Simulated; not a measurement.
# Yb2Cu2Si2, r2SCAN: a self-consistent calculation at fixed positions

Program: an electronic-structure code (development build), plane waves with its own PAW datasets. The cell matches entry 1542221 of the Crystallography Open Database, at 1.037 times its volume per atom.

## Input

Lengths are in Å, energies in eV and positions fractional. Keys for the starting density, mixing and convergence are left out.

```yaml
crystal:
  lattice:
    - [2.09004, 3.62005, 0.0]
    - [-2.09004, 3.62005, 0.0]
    - [0.0, 0.0, 7.236699]
  atoms:
    - { symbol: Yb, position: [0.0, 0.0, 0.0] }
    - { symbol: Yb, position: [0.0, 0.0, 0.5] }
    - { symbol: Cu, position: [0.3333, 0.3334, 0.25] }
    - { symbol: Cu, position: [0.6666, 0.6667, 0.75] }
    - { symbol: Si, position: [0.3333, 0.3334, 0.75] }
    - { symbol: Si, position: [0.6666, 0.6667, 0.25] }
kpoints:
  mp_grid: { grid: [5, 5, 3], shift: [0.0, 0.0, 0.5] }
magnetization:
  spin_polarized: false
scf:
  occupations: { method: gaussian, width: 0.0281 }
  lower_state_search: "off"
hamiltonian:
  pseudopotentials: { kind: paw }
  xc: r2scan
basis:
  ecutwfc: 500
```

## Result

- Free energy: -42155.5671 eV per cell, -7025.9278 eV per atom (its zero depends on the PAW datasets)
- Energy extrapolated to zero smearing: -42155.5650 eV per cell
- Valence electrons: 94
- k-points at the start of the run: 18
- Spin: not polarised

Electrons near each atom are the smooth valence density's integral over a sphere (radii in Å: Yb 1.40, Cu 1.40, Si 1.40). The spheres may overlap, only waves up to 11 Å⁻¹ are summed, and the values aren't ionic charges.

| Atom | Electrons |
|---|---|
| Yb 1 | 22.07 |
| Yb 2 | 22.07 |
| Cu 3 | 18.82 |
| Cu 4 | 18.82 |
| Si 5 | 3.49 |
| Si 6 | 3.49 |

Long-wave Fourier components of the smooth valence density, as its integral over the cell times exp(-iG·r), in electrons:

| h k l | d, Å | Re | Im |
|---|---|---|---|
| 0 1 0 | 3.620 | 18.8 | 0.01 |
| 1 0 0 | 3.620 | 18.8 | -0.01 |
| 1 1 0 | 3.620 | 18.8 | 0.00 |
| 0 0 2 | 3.618 | 1.43 | 0.00 |
| 0 1 1 | 3.238 | -23.8 | 0.01 |
| 0 1 -1 | 3.238 | 23.8 | -0.01 |
| 1 0 1 | 3.238 | -23.8 | -0.01 |
| 1 0 -1 | 3.238 | 23.8 | 0.01 |
| 1 1 1 | 3.238 | 23.8 | 0.00 |
| 1 1 -1 | 3.238 | -23.8 | 0.00 |
| 0 1 2 | 2.559 | 43.6 | 0.00 |
| 0 1 -2 | 2.559 | 43.6 | 0.00 |
| 1 0 2 | 2.559 | 43.6 | 0.00 |
| 1 0 -2 | 2.559 | 43.6 | 0.00 |

This state isn't known to be the ground state.
